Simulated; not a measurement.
# Mn2Si4H4, a composed functional +U: a self-consistent calculation at fixed positions

Program: an electronic-structure code (development build), plane waves with its own PAW datasets. The cell is a known structure type with other elements put in, at an estimated volume. It was generated, and needn't be a real material.

## Input

Lengths are in Å, energies in eV and positions fractional. Keys for the starting density, mixing and convergence are left out.

```yaml
crystal:
  lattice:
    - [5.683931, 0.0, 0.0]
    - [0.0, 5.683931, 0.0]
    - [0.0, 0.0, 3.104255]
  atoms:
    - { symbol: Mn, position: [0.0, 0.0, 0.0] }
    - { symbol: Mn, position: [0.5, 0.5, 0.0] }
    - { symbol: Si, position: [0.39, 0.89, 0.0] }
    - { symbol: Si, position: [0.11, 0.39, 0.0] }
    - { symbol: Si, position: [0.61, 0.11, 0.0] }
    - { symbol: Si, position: [0.89, 0.61, 0.0] }
    - { symbol: H, position: [0.18, 0.68, 0.5] }
    - { symbol: H, position: [0.32, 0.18, 0.5] }
    - { symbol: H, position: [0.82, 0.32, 0.5] }
    - { symbol: H, position: [0.68, 0.82, 0.5] }
kpoints:
  mp_grid: { grid: [3, 3, 6], shift: [0.0, 0.0, 0.0] }
magnetization:
  spin_polarized: false
scf:
  occupations: { method: cold, width: 0.078 }
  lower_state_search: "off"
hamiltonian:
  pseudopotentials: { kind: paw }
  xc: { exchange: r2scan, correlation: pbe }
  hubbard:
    projectors: all-electron-ortho-atomic
    sites: [{ species: Mn, l: d, u_eff: 4.8 }]
basis:
  ecutwfc: 500
```

## Result

- Free energy: -10396.6947 eV per cell, -1039.6695 eV per atom (its zero depends on the PAW datasets)
- Energy extrapolated to zero smearing: -10396.6956 eV per cell
- Valence electrons: 50
- k-points at the start of the run: 12
- Spin: not polarised

Electrons near each atom are the smooth valence density's integral over a sphere (radii in Å: Mn 1.40, Si 1.40, H 0.66). The spheres may overlap, only waves up to 11 Å⁻¹ are summed, and the values aren't ionic charges.

| Atom | Electrons |
|---|---|
| Mn 1 | 14.85 |
| Mn 2 | 14.85 |
| Si 3 | 4.10 |
| Si 4 | 4.10 |
| Si 5 | 4.10 |
| Si 6 | 4.10 |
| H 7 | 0.50 |
| H 8 | 0.50 |
| H 9 | 0.50 |
| H 10 | 0.50 |

Eigenvalues of the Hubbard occupation matrices (for one spin):

- Mn 1 3d: 0.41 0.58 0.60 0.60 0.88
- Mn 2 3d: 0.41 0.58 0.60 0.60 0.88

Long-wave Fourier components of the smooth valence density, as its integral over the cell times exp(-iG·r), in electrons:

| h k l | d, Å | Re | Im |
|---|---|---|---|
| 1 1 0 | 4.019 | 18.9 | 0.00 |
| 1 -1 0 | 4.019 | 18.9 | 0.00 |
| 0 0 1 | 3.104 | 24.2 | 0.00 |
| 0 2 0 | 2.842 | 19.4 | 0.00 |
| 2 0 0 | 2.842 | 19.4 | 0.00 |
| 1 2 0 | 2.542 | -0.20 | 0.00 |
| 1 -2 0 | 2.542 | 0.20 | 0.00 |
| 2 1 0 | 2.542 | 0.20 | 0.00 |
| 2 -1 0 | 2.542 | -0.20 | 0.00 |
| 1 1 1 | 2.457 | 17.3 | 0.00 |
| 1 1 -1 | 2.457 | 17.3 | 0.00 |
| 1 -1 1 | 2.457 | 17.3 | 0.00 |
| 1 -1 -1 | 2.457 | 17.3 | 0.00 |
| 0 2 1 | 2.096 | 17.2 | 0.00 |

A later search on this cell and these settings reached a state 408 meV per atom lower, so the state above isn't the ground state.
